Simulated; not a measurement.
# Ba3Y2F2O5, PBE: a self-consistent calculation at fixed positions

Program: an electronic-structure code (development build), plane waves with its own PAW datasets. The cell is a known structure type with other elements put in, at an estimated volume. It was generated, and needn't be a real material.

## Input

Lengths are in Å, energies in eV and positions fractional. Keys for the starting density, mixing and convergence are left out.

```yaml
crystal:
  lattice:
    - [0.0, 4.111068, 0.0]
    - [4.111068, 0.0, 0.0]
    - [2.055534, 2.055534, -12.09717]
  atoms:
    - { symbol: Ba, position: [0.5, 0.5, 0.0] }
    - { symbol: Ba, position: [0.3386, 0.3386, 0.3228] }
    - { symbol: Ba, position: [0.6614, 0.6614, 0.6772] }
    - { symbol: "Y", position: [0.0822, 0.0822, 0.8356] }
    - { symbol: "Y", position: [0.9178, 0.9178, 0.1644] }
    - { symbol: F, position: [0.2053, 0.2053, 0.5894] }
    - { symbol: F, position: [0.7947, 0.7947, 0.4106] }
    - { symbol: O, position: [0.594, 0.094, 0.812] }
    - { symbol: O, position: [0.094, 0.594, 0.812] }
    - { symbol: O, position: [0.406, 0.906, 0.188] }
    - { symbol: O, position: [0.906, 0.406, 0.188] }
    - { symbol: O, position: [0.0, 0.0, 0.0] }
kpoints:
  mp_grid: { grid: [5, 5, 2], shift: [0.5, 0.5, 0.5] }
magnetization:
  spin_polarized: false
scf:
  occupations: { method: fermi_dirac }
  lower_state_search: "off"
hamiltonian:
  pseudopotentials: { kind: paw }
  xc: pbe
basis:
  ecutwfc: 420
```

## Result

- Free energy: -30018.4633 eV per cell, -2501.5386 eV per atom (its zero depends on the PAW datasets)
- Energy extrapolated to zero smearing: -30018.4633 eV per cell
- Valence electrons: 96
- k-points at the start of the run: 15
- Spin: not polarised

Electrons near each atom are the smooth valence density's integral over a sphere (radii in Å: Ba 1.40, Y 1.40, F 0.96, O 0.95). The spheres may overlap, only waves up to 11 Å⁻¹ are summed, and the values aren't ionic charges.

| Atom | Electrons |
|---|---|
| Ba 1 | 7.39 |
| Ba 2 | 7.42 |
| Ba 3 | 7.42 |
| Y 4 | 9.84 |
| Y 5 | 9.84 |
| F 6 | 6.64 |
| F 7 | 6.64 |
| O 8 | 5.79 |
| O 9 | 5.79 |
| O 10 | 5.79 |
| O 11 | 5.79 |
| O 12 | 5.82 |

Long-wave Fourier components of the smooth valence density, as its integral over the cell times exp(-iG·r), in electrons:

| h k l | d, Å | Re | Im |
|---|---|---|---|
| 0 0 1 | 12.097 | 14.9 | 0.00 |
| 0 0 2 | 6.049 | -14.9 | 0.00 |
| 0 1 0 | 4.053 | 10.1 | 0.00 |
| 0 1 1 | 4.053 | 10.1 | 0.00 |
| 1 0 0 | 4.053 | 10.1 | 0.00 |
| 1 0 1 | 4.053 | 10.1 | 0.00 |
| 0 0 3 | 4.032 | -11.4 | 0.00 |
| 0 1 2 | 3.663 | 1.05 | 0.00 |
| 0 1 -1 | 3.663 | 1.05 | 0.00 |
| 1 0 2 | 3.663 | 1.05 | 0.00 |
| 1 0 -1 | 3.663 | 1.05 | 0.00 |
| 0 1 3 | 3.133 | 0.07 | 0.00 |
| 0 1 -2 | 3.133 | 0.07 | 0.00 |
| 1 0 3 | 3.133 | 0.07 | 0.00 |

This state isn't known to be the ground state.
